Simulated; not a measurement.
# Ba2Zn2P2F2, r2SCAN: a self-consistent calculation at fixed positions

Program: an electronic-structure code (development build), plane waves with its own PAW datasets. The cell is strained, with displaced atoms. It was generated, and needn't be a real material.

## Input

Lengths are in Å, energies in eV and positions fractional. Keys for the starting density, mixing and convergence are left out.

```yaml
crystal:
  lattice:
    - [4.24928, 0.04909, -0.0693]
    - [0.04909, 4.299692, 0.005379]
    - [-0.157687, 0.01224, 9.655966]
  atoms:
    - { symbol: Ba, position: [0.25909, 0.269094, 0.331754] }
    - { symbol: Ba, position: [0.785047, 0.736172, 0.674805] }
    - { symbol: Zn, position: [0.298941, 0.761385, 0.006575] }
    - { symbol: Zn, position: [0.776735, 0.209232, 0.002402] }
    - { symbol: P, position: [0.734658, 0.780599, 0.152985] }
    - { symbol: P, position: [0.256739, 0.311176, 0.850465] }
    - { symbol: F, position: [0.249793, 0.76958, 0.522317] }
    - { symbol: F, position: [0.757619, 0.221557, 0.499225] }
kpoints:
  mp_grid: { grid: [4, 4, 2], shift: [0.0, 0.0, 0.5] }
magnetization:
  spin_polarized: false
scf:
  occupations: { method: gaussian, width: 0.0118 }
  lower_state_search: "off"
hamiltonian:
  pseudopotentials: { kind: paw }
  xc: r2scan
basis:
  ecutwfc: 500
```

## Result

- Free energy: -21728.4385 eV per cell, -2716.0548 eV per atom (its zero depends on the PAW datasets)
- Energy extrapolated to zero smearing: -21728.4385 eV per cell
- Valence electrons: 68
- k-points at the start of the run: 16
- Spin: not polarised

Electrons near each atom are the smooth valence density's integral over a sphere (radii in Å: Ba 1.40, Zn 1.40, P 1.39, F 0.96). The spheres may overlap, only waves up to 11 Å⁻¹ are summed, and the values aren't ionic charges.

| Atom | Electrons |
|---|---|
| Ba 1 | 7.31 |
| Ba 2 | 7.35 |
| Zn 3 | 11.28 |
| Zn 4 | 11.21 |
| P 5 | 4.53 |
| P 6 | 4.47 |
| F 7 | 6.73 |
| F 8 | 6.72 |

Long-wave Fourier components of the smooth valence density, as its integral over the cell times exp(-iG·r), in electrons:

| h k l | d, Å | Re | Im |
|---|---|---|---|
| 0 0 1 | 9.652 | 6.28 | 0.42 |
| 0 0 2 | 4.826 | 23.9 | -2.59 |
| 0 1 0 | 4.299 | 3.38 | 0.56 |
| 1 0 0 | 4.247 | -0.56 | 0.21 |
| 1 0 -1 | 3.935 | 1.22 | -1.05 |
| 0 1 1 | 3.932 | -3.63 | -0.71 |
| 0 1 -1 | 3.922 | 6.39 | 1.71 |
| 1 0 1 | 3.841 | -5.48 | 1.88 |
| 1 0 -2 | 3.241 | -9.57 | 0.79 |
| 0 0 3 | 3.217 | 9.99 | 0.46 |
| 0 1 2 | 3.215 | 17.4 | -1.92 |
| 0 1 -2 | 3.205 | -7.18 | 1.23 |
| 1 0 2 | 3.138 | 6.62 | -0.32 |
| 1 1 0 | 3.057 | 16.9 | -0.26 |

This state isn't known to be the ground state.
